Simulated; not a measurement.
# Re2La2Ge2, r2SCAN with spin-orbit coupling: a self-consistent calculation at fixed positions

Program: an electronic-structure code (development build), plane waves with its own PAW datasets. The cell is a known structure type with other elements put in, at an estimated volume. It was generated, and needn't be a real material.

## Input

Lengths are in Å, energies in eV and positions fractional. Keys for the starting density, mixing and convergence are left out.

```yaml
crystal:
  lattice:
    - [4.279292, 0.0, 0.0]
    - [0.0, 4.279292, 0.0]
    - [0.0, 0.0, 7.170926]
  atoms:
    - { symbol: Re, position: [0.0, 0.0, 0.0], spin: 2, spin_axis: [-0.36536, 0.83551, -0.41041] }
    - { symbol: Re, position: [0.5, 0.5, 0.0], spin: 2, spin_axis: [-0.36536, 0.83551, -0.41041] }
    - { symbol: La, position: [0.0, 0.5, 0.33] }
    - { symbol: La, position: [0.5, 0.0, 0.67] }
    - { symbol: Ge, position: [0.0, 0.5, 0.83] }
    - { symbol: Ge, position: [0.5, 0.0, 0.17] }
kpoints:
  mp_grid: { grid: [4, 4, 3], shift: [0.0, 0.0, 0.0] }
magnetization:
  noncollinear: true
  spin_orbit: true
scf:
  occupations: { method: fermi_dirac, width: 0.0124 }
hamiltonian:
  pseudopotentials: { kind: paw_fr }
  xc: r2scan
basis:
  ecutwfc: 500
```

## Result

- Free energy: -42815.9203 eV per cell, -7135.9867 eV per atom (its zero depends on the PAW datasets)
- Energy extrapolated to zero smearing: -42815.9196 eV per cell
- Valence electrons: 80
- k-points at the start of the run: 26
- Spin: spinor wavefunctions
- Total spin moment of the cell: about (-0.1, 0.2, -0.1) μB

Electrons near each atom are the smooth valence density's integral over a sphere (radii in Å: Re 1.40, La 1.40, Ge 1.40). The spheres may overlap, only waves up to 11 Å⁻¹ are summed, and the values aren't ionic charges. The spin moments are the program's own, under a smooth weight round each atom that overlaps its neighbours', so an atom can show some of a neighbour's spin and they needn't add up to the total.

| Atom | Electrons | Spin moment (x, y, z), μB |
|---|---|---|
| Re 1 | 13.92 | 0.00, -0.01, 0.00 |
| Re 2 | 13.92 | 0.00, -0.01, 0.00 |
| La 3 | 8.26 | -0.01, 0.03, -0.01 |
| La 4 | 8.26 | -0.01, 0.03, -0.01 |
| Ge 5 | 13.65 | 0.00, 0.00, 0.00 |
| Ge 6 | 13.65 | 0.00, 0.00, 0.00 |

Long-wave Fourier components of the smooth valence density, as its integral over the cell times exp(-iG·r), in electrons:

| h k l | d, Å | Re | Im |
|---|---|---|---|
| 0 0 1 | 7.171 | 30.8 | 0.00 |
| 0 1 1 | 3.675 | 0.00 | -9.46 |
| 0 1 -1 | 3.675 | 0.00 | 9.46 |
| 1 0 1 | 3.675 | 0.00 | 9.46 |
| 1 0 -1 | 3.675 | 0.00 | -9.46 |
| 0 0 2 | 3.586 | 2.23 | 0.00 |
| 1 1 0 | 3.026 | -11.0 | 0.00 |
| 1 -1 0 | 3.026 | -11.0 | 0.00 |
| 1 1 1 | 2.788 | 9.68 | 0.00 |
| 1 1 -1 | 2.788 | 9.68 | 0.00 |
| 1 -1 1 | 2.788 | 9.68 | 0.00 |
| 1 -1 -1 | 2.788 | 9.68 | 0.00 |
| 0 1 2 | 2.748 | 0.00 | -21.1 |
| 0 1 -2 | 2.748 | 0.00 | 21.1 |

This state isn't known to be the ground state.
